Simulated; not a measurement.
# NGd, HSE06: a self-consistent calculation at fixed positions

Program: an electronic-structure code (development build), plane waves with its own PAW datasets. The cell is a known structure type with other elements put in, at an estimated volume. It was generated, and needn't be a real material.

## Input

Lengths are in Å, energies in eV and positions fractional. Keys for the starting density, mixing and convergence are left out.

```yaml
crystal:
  lattice:
    - [0.0, 2.55921742, 2.55921742]
    - [2.55921742, 0.0, 2.55921742]
    - [2.55921742, 2.55921742, 0.0]
  atoms:
    - { symbol: "N", position: [0.0, 0.0, 0.0], spin: 0.0 }
    - { symbol: Gd, position: [0.5, 0.5, 0.5], spin: 7.0 }
kpoints:
  mp_grid: { grid: [4, 4, 4], shift: [0, 0, 0] }
magnetization:
  spin_polarized: true
scf:
  occupations: { method: methfessel_paxton, width: 0.1257 }
hamiltonian:
  pseudopotentials: { kind: paw }
  xc: hse06
basis:
  ecutwfc: 420
```

## Result

The hybrid ran on the mesh above. Its free energy and density were then corrected to a 6×6×6 mesh, by adding the change that a PBE run showed between the two meshes.

- Free energy: -9721.8565 eV per cell, -4860.9282 eV per atom (its zero depends on the PAW datasets)
- Valence electrons: 23
- k-points at the start of the run: 8
- Spin: collinear
- Total spin moment of the cell: about 7.0 μB

Electrons near each atom are the smooth valence density's integral over a sphere (radii in Å: N 1.02, Gd 1.40). The spheres may overlap, only waves up to 11 Å⁻¹ are summed, and the values aren't ionic charges. The spin moments are the program's own, from other spheres that don't overlap.

| Atom | Electrons | Spin moment, μB |
|---|---|---|
| N 1 | 4.78 | -0.10 |
| Gd 2 | 15.65 | 6.96 |

Long-wave Fourier components of the smooth valence density, as its integral over the cell times exp(-iG·r), in electrons:

| h k l | d, Å | Re | Im |
|---|---|---|---|
| 0 0 1 | 2.955 | -6.77 | 0.00 |
| 0 1 0 | 2.955 | -6.77 | 0.00 |
| 1 0 0 | 2.955 | -6.77 | 0.00 |
| 1 1 1 | 2.955 | -6.77 | 0.00 |
| 0 1 1 | 2.559 | 12.0 | 0.00 |
| 1 0 1 | 2.559 | 12.0 | 0.00 |
| 1 1 0 | 2.559 | 12.0 | 0.00 |
| 0 1 -1 | 1.810 | 7.07 | 0.00 |
| 1 0 -1 | 1.810 | 7.07 | 0.00 |
| 1 1 2 | 1.810 | 7.07 | 0.00 |
| 1 -1 0 | 1.810 | 7.07 | 0.00 |
| 1 2 1 | 1.810 | 7.07 | 0.00 |
| 2 1 1 | 1.810 | 7.07 | 0.00 |
| 0 1 2 | 1.543 | -2.88 | 0.00 |

This state isn't known to be the ground state.
